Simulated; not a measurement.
# S2Li6O4F2, a composed functional: a self-consistent calculation at fixed positions

Program: an electronic-structure code (development build), plane waves with its own PAW datasets. The cell is disordered. It was generated, and needn't be a real material.

## Input

Lengths are in Å, energies in eV and positions fractional. Keys for the starting density, mixing and convergence are left out.

```yaml
crystal:
  lattice:
    - [5.778753, -0.097174, -0.648048]
    - [-1.228988, 7.555304, 0.067811]
    - [1.43086, 0.756421, 5.829124]
  atoms:
    - { symbol: S, position: [0.802773, 0.636432, 0.875309] }
    - { symbol: S, position: [0.085627, 0.7813, 0.484085] }
    - { symbol: Li, position: [0.74358, 0.251954, 0.866592] }
    - { symbol: Li, position: [0.957902, 0.954358, 0.083596] }
    - { symbol: Li, position: [0.674406, 0.93137, 0.597515] }
    - { symbol: Li, position: [0.239665, 0.394579, 0.969007] }
    - { symbol: Li, position: [0.389227, 0.119108, 0.294302] }
    - { symbol: Li, position: [0.397905, 0.781607, 0.059085] }
    - { symbol: O, position: [0.73705, 0.585664, 0.282632] }
    - { symbol: O, position: [0.431164, 0.652394, 0.462128] }
    - { symbol: O, position: [0.007107, 0.212653, 0.470007] }
    - { symbol: O, position: [0.051056, 0.490128, 0.344062] }
    - { symbol: F, position: [0.571723, 0.473465, 0.641467] }
    - { symbol: F, position: [0.718278, 0.326775, 0.429053] }
kpoints:
  mp_grid: { grid: [3, 3, 3], shift: [0.0, 0.0, 0.5] }
magnetization:
  spin_polarized: false
scf:
  occupations: { method: fermi_dirac }
  lower_state_search: "off"
hamiltonian:
  pseudopotentials: { kind: paw }
  xc: { exchange: r2scan, correlation: pbe }
basis:
  ecutwfc: 500
```

## Result

- Free energy: -6916.1128 eV per cell, -494.0081 eV per atom (its zero depends on the PAW datasets)
- Energy extrapolated to zero smearing: -6915.9549 eV per cell
- Valence electrons: 68
- k-points at the start of the run: 14
- Spin: not polarised

Electrons near each atom are the smooth valence density's integral over a sphere (radii in Å: S 1.32, Li 1.40, O 0.95, F 0.96). The spheres may overlap, only waves up to 11 Å⁻¹ are summed, and the values aren't ionic charges.

| Atom | Electrons |
|---|---|
| S 1 | 4.94 |
| S 2 | 4.93 |
| Li 3 | 2.28 |
| Li 4 | 2.29 |
| Li 5 | 2.26 |
| Li 6 | 2.17 |
| Li 7 | 2.31 |
| Li 8 | 2.29 |
| O 9 | 5.19 |
| O 10 | 5.24 |
| O 11 | 5.29 |
| O 12 | 5.19 |
| F 13 | 6.58 |
| F 14 | 6.55 |

Long-wave Fourier components of the smooth valence density, as its integral over the cell times exp(-iG·r), in electrons:

| h k l | d, Å | Re | Im |
|---|---|---|---|
| 0 1 0 | 7.481 | -19.8 | 2.16 |
| 0 0 1 | 5.959 | -21.4 | -8.06 |
| 1 0 0 | 5.663 | 1.29 | 12.4 |
| 1 -1 0 | 4.998 | 0.90 | -4.54 |
| 0 1 1 | 4.957 | 7.98 | 5.69 |
| 1 0 1 | 4.439 | -2.77 | -8.90 |
| 0 1 -1 | 4.412 | 7.91 | 2.38 |
| 1 1 0 | 4.150 | 8.84 | -10.8 |
| 1 -1 1 | 3.925 | 3.27 | 4.88 |
| 1 0 -1 | 3.837 | 3.16 | 3.33 |
| 1 -1 -1 | 3.741 | 3.56 | -7.71 |
| 0 2 0 | 3.740 | -0.60 | -2.44 |
| 1 1 1 | 3.719 | -15.6 | 11.6 |
| 1 -2 0 | 3.438 | -2.83 | 0.25 |

This state isn't known to be the ground state.
